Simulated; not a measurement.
# NaHSe2, a composed functional: a self-consistent calculation at fixed positions

Program: an electronic-structure code (development build), plane waves with its own PAW datasets. The cell is a known structure type with other elements put in, then strained and with its atoms displaced. It was generated, and needn't be a real material.

## Input

Lengths are in Å, energies in eV and positions fractional. Keys for the starting density, mixing and convergence are left out.

```yaml
crystal:
  lattice:
    - [1.428396, -3.777717, -0.013345]
    - [0.090911, 2.160576, -3.511193]
    - [4.608169, 3.755841, -0.157265]
  atoms:
    - { symbol: Na, position: [0.061532, 0.999019, 0.019663] }
    - { symbol: H, position: [0.516551, 0.448379, 0.522041] }
    - { symbol: Se, position: [0.41532, 0.627595, 0.202635] }
    - { symbol: Se, position: [0.603364, 0.433097, 0.770386] }
kpoints:
  mp_grid: { grid: [5, 5, 4], shift: [0.0, 0.5, 0.5] }
magnetization:
  spin_polarized: false
scf:
  occupations: { method: fermi_dirac }
  lower_state_search: "off"
hamiltonian:
  pseudopotentials: { kind: paw }
  xc: { exchange: { slater: 0.67, rpw86: 0.33 }, correlation: lda }
basis:
  ecutwfc: 420
```

## Result

- Free energy: -12365.3603 eV per cell, -3091.3401 eV per atom (its zero depends on the PAW datasets)
- Energy extrapolated to zero smearing: -12365.3147 eV per cell
- Valence electrons: 42
- k-points at the start of the run: 50
- Spin: not polarised

Electrons near each atom are the smooth valence density's integral over a sphere (radii in Å: Na 1.40, H 0.66, Se 1.40). The spheres may overlap, only waves up to 11 Å⁻¹ are summed, and the values aren't ionic charges.

| Atom | Electrons |
|---|---|
| Na 1 | 8.72 |
| H 2 | 0.82 |
| Se 3 | 14.95 |
| Se 4 | 15.15 |

Long-wave Fourier components of the smooth valence density, as its integral over the cell times exp(-iG·r), in electrons:

| h k l | d, Å | Re | Im |
|---|---|---|---|
| 0 0 1 | 5.443 | 13.0 | -0.38 |
| 1 0 0 | 3.492 | -13.8 | -1.44 |
| 0 1 0 | 3.492 | -12.7 | 3.51 |
| 1 -1 -1 | 3.435 | -13.5 | -2.61 |
| 0 1 1 | 3.369 | 16.5 | -1.65 |
| 1 -1 0 | 3.218 | 15.0 | -1.82 |
| 1 0 -1 | 3.197 | 15.4 | -2.96 |
| 1 0 1 | 2.735 | -8.55 | -3.67 |
| 0 0 2 | 2.721 | -11.7 | -4.88 |
| 1 -1 -2 | 2.668 | -7.50 | -0.45 |
| 0 1 -1 | 2.640 | -7.37 | 5.06 |
| 0 1 2 | 2.486 | 24.2 | -1.88 |
| 1 -1 1 | 2.384 | 22.5 | 1.28 |
| 1 0 -2 | 2.350 | 22.8 | -4.96 |

This state isn't known to be the ground state.
